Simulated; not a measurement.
# Li4Be2Si2Br8, LDA: a self-consistent calculation at fixed positions

Program: an electronic-structure code (development build), plane waves with its own PAW datasets. The cell is a known structure type with other elements put in, at an estimated volume, with no exact symmetry. It was generated, and needn't be a real material.

## Input

Lengths are in Å, energies in eV and positions fractional. Keys for the starting density, mixing and convergence are left out.

```yaml
crystal:
  lattice:
    - [6.14809778, -0.0131191, 0.29181326]
    - [-0.01387607, 6.52993691, -0.13667605]
    - [0.33583217, -0.16915522, 8.06998671]
  atoms:
    - { symbol: Li, position: [0.00339, 0.160374, 0.550967] }
    - { symbol: Li, position: [0.505488, 0.817522, 0.049782] }
    - { symbol: Li, position: [0.493214, 0.315528, 0.740374] }
    - { symbol: Li, position: [0.010678, 0.677121, 0.236732] }
    - { symbol: Be, position: [0.518809, 0.322017, 0.245862] }
    - { symbol: Be, position: [0.016493, 0.668257, 0.745885] }
    - { symbol: Si, position: [0.009506, 0.156942, 0.993546] }
    - { symbol: Si, position: [0.494568, 0.839533, 0.49785] }
    - { symbol: Br, position: [0.3459, 0.167322, 0.049596] }
    - { symbol: Br, position: [0.861272, 0.846725, 0.545411] }
    - { symbol: Br, position: [0.426993, 0.141342, 0.457357] }
    - { symbol: Br, position: [0.929406, 0.835694, 0.950404] }
    - { symbol: Br, position: [0.4093, 0.652761, 0.237879] }
    - { symbol: Br, position: [0.917648, 0.354863, 0.728217] }
    - { symbol: Br, position: [0.864185, 0.362154, 0.210406] }
    - { symbol: Br, position: [0.336568, 0.644788, 0.700912] }
kpoints:
  mp_grid: { grid: [3, 3, 3], shift: [0.5, 0.5, 0.0] }
magnetization:
  spin_polarized: false
scf:
  occupations: { method: fermi_dirac }
  lower_state_search: "off"
hamiltonian:
  pseudopotentials: { kind: paw }
  xc: lda
basis:
  ecutwfc: 420
```

## Result

- Free energy: -23749.0980 eV per cell, -1484.3186 eV per atom (its zero depends on the PAW datasets)
- Energy extrapolated to zero smearing: -23748.9684 eV per cell
- Valence electrons: 80
- k-points at the start of the run: 14
- Spin: not polarised

Electrons near each atom are the smooth valence density's integral over a sphere (radii in Å: Li 1.40, Be 1.31, Si 1.40, Br 1.40). The spheres may overlap, only waves up to 11 Å⁻¹ are summed, and the values aren't ionic charges.

| Atom | Electrons |
|---|---|
| Li 1 | 3.62 |
| Li 2 | 3.32 |
| Li 3 | 2.69 |
| Li 4 | 2.89 |
| Be 5 | 2.27 |
| Be 6 | 2.77 |
| Si 7 | 3.94 |
| Si 8 | 4.00 |
| Br 9 | 6.35 |
| Br 10 | 6.27 |
| Br 11 | 6.44 |
| Br 12 | 6.43 |
| Br 13 | 6.32 |
| Br 14 | 6.33 |
| Br 15 | 6.32 |
| Br 16 | 6.38 |

Long-wave Fourier components of the smooth valence density, as its integral over the cell times exp(-iG·r), in electrons:

| h k l | d, Å | Re | Im |
|---|---|---|---|
| 0 0 1 | 8.040 | -0.81 | 0.11 |
| 0 1 0 | 6.526 | 0.79 | 0.65 |
| 1 0 0 | 6.131 | 1.51 | -1.71 |
| 0 1 -1 | 5.173 | -0.06 | -2.04 |
| 1 0 1 | 5.098 | 3.89 | 5.15 |
| 0 1 1 | 4.966 | -1.67 | -1.44 |
| 1 0 -1 | 4.679 | 4.64 | -8.00 |
| 1 -1 0 | 4.471 | -0.95 | 0.93 |
| 1 1 0 | 4.465 | -0.33 | -0.84 |
| 1 -1 1 | 4.072 | -0.36 | -0.08 |
| 0 0 2 | 4.020 | -0.22 | -9.48 |
| 1 1 1 | 3.965 | -3.45 | 0.47 |
| 1 1 -1 | 3.845 | 3.94 | -4.19 |
| 1 -1 -1 | 3.762 | 4.25 | -4.53 |

This state isn't known to be the ground state.
